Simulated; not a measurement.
# O12Ba4Co4, PBE +U: a self-consistent calculation at fixed positions

Program: an electronic-structure code (development build), plane waves with its own PAW datasets. The cell matches entry 4124649 of the Crystallography Open Database, at 1.035 times its volume per atom.

## Input

Lengths are in Å, energies in eV and positions fractional. Keys for the starting density, mixing and convergence are left out.

```yaml
crystal:
  lattice:
    - [2.82762353, 4.89758559, 0.0]
    - [8.48287059, -4.89758559, 0.0]
    - [0.0, 0.0, 4.87625954]
  atoms:
    - { symbol: O, position: [0.249995, 0.583335, 0.25] }
    - { symbol: O, position: [0.749995, 0.083335, 0.25] }
    - { symbol: O, position: [0.0, 0.16667, 0.75] }
    - { symbol: O, position: [0.5, 0.66667, 0.75] }
    - { symbol: O, position: [0.250005, 0.083335, 0.25] }
    - { symbol: O, position: [0.750005, 0.583335, 0.25] }
    - { symbol: O, position: [0.250005, 0.916665, 0.75] }
    - { symbol: O, position: [0.750005, 0.416665, 0.75] }
    - { symbol: O, position: [0.0, 0.83333, 0.25] }
    - { symbol: O, position: [0.5, 0.33333, 0.25] }
    - { symbol: O, position: [0.249995, 0.416665, 0.75] }
    - { symbol: O, position: [0.749995, 0.916665, 0.75] }
    - { symbol: Ba, position: [0.0, 0.3333, 0.25] }
    - { symbol: Ba, position: [0.5, 0.8333, 0.25] }
    - { symbol: Ba, position: [0.49995, 0.16665, 0.75] }
    - { symbol: Ba, position: [0.99995, 0.66665, 0.75] }
    - { symbol: Co, position: [0.0, 0.0, 0.0], spin: 3.0 }
    - { symbol: Co, position: [0.5, 0.5, 0.0], spin: -3.0 }
    - { symbol: Co, position: [0.0, 0.0, 0.5], spin: 3.0 }
    - { symbol: Co, position: [0.5, 0.5, 0.5], spin: -3.0 }
kpoints:
  mp_grid: { grid: [3, 2, 4], shift: [0.0, 0.0, 0.0] }
magnetization:
  spin_polarized: true
scf:
  occupations: { method: gaussian, width: 0.0124 }
hamiltonian:
  pseudopotentials: { kind: paw }
  xc: pbe
  hubbard:
    projectors: all-electron-ortho-atomic
    sites: [{ species: Co, l: d, u_eff: 2.27 }]
basis:
  ecutwfc: 420
```

## Result

- Free energy: -51108.7733 eV per cell, -2555.4387 eV per atom (its zero depends on the PAW datasets)
- Energy extrapolated to zero smearing: -51108.7733 eV per cell
- Valence electrons: 180
- k-points at the start of the run: 12
- Spin: collinear
- Total spin moment of the cell: about 0.0 μB

Electrons near each atom are the smooth valence density's integral over a sphere (radii in Å: O 0.95, Ba 1.40, Co 1.39). The spheres may overlap, only waves up to 11 Å⁻¹ are summed, and the values aren't ionic charges. The spin moments are the program's own, from other spheres that don't overlap.

| Atom | Electrons | Spin moment, μB |
|---|---|---|
| O 1 | 5.54 | 0.07 |
| O 2 | 5.54 | -0.07 |
| O 3 | 5.53 | -0.02 |
| O 4 | 5.53 | 0.02 |
| O 5 | 5.53 | -0.02 |
| O 6 | 5.53 | 0.02 |
| O 7 | 5.54 | -0.07 |
| O 8 | 5.54 | 0.07 |
| O 9 | 5.53 | -0.02 |
| O 10 | 5.53 | 0.02 |
| O 11 | 5.53 | 0.02 |
| O 12 | 5.53 | -0.02 |
| Ba 13 | 7.37 | 0.00 |
| Ba 14 | 7.37 | 0.00 |
| Ba 15 | 7.37 | 0.00 |
| Ba 16 | 7.37 | 0.00 |
| Co 17 | 17.07 | 1.08 |
| Co 18 | 17.07 | -1.08 |
| Co 19 | 17.07 | 1.08 |
| Co 20 | 17.07 | -1.08 |

Long-wave Fourier components of the smooth valence density, as its integral over the cell times exp(-iG·r), in electrons:

| h k l | d, Å | Re | Im |
|---|---|---|---|
| 0 2 0 | 4.898 | 57.2 | 0.00 |
| 1 1 0 | 4.898 | 57.2 | 0.00 |
| 1 -1 0 | 4.898 | 57.2 | 0.00 |
| 0 2 1 | 3.456 | -1.66 | 0.00 |
| 0 2 -1 | 3.456 | 1.66 | 0.00 |
| 1 1 1 | 3.456 | 1.67 | 0.00 |
| 1 1 -1 | 3.456 | -1.67 | 0.00 |
| 1 -1 1 | 3.456 | -1.58 | 0.00 |
| 1 -1 -1 | 3.456 | 1.58 | 0.00 |
| 1 3 0 | 2.828 | 42.9 | 0.01 |
| 1 -3 0 | 2.828 | 43.0 | 0.00 |
| 2 0 0 | 2.828 | 43.0 | 0.00 |
| 0 4 0 | 2.449 | 17.2 | 0.00 |
| 2 2 0 | 2.449 | 17.2 | 0.00 |

This state isn't known to be the ground state.
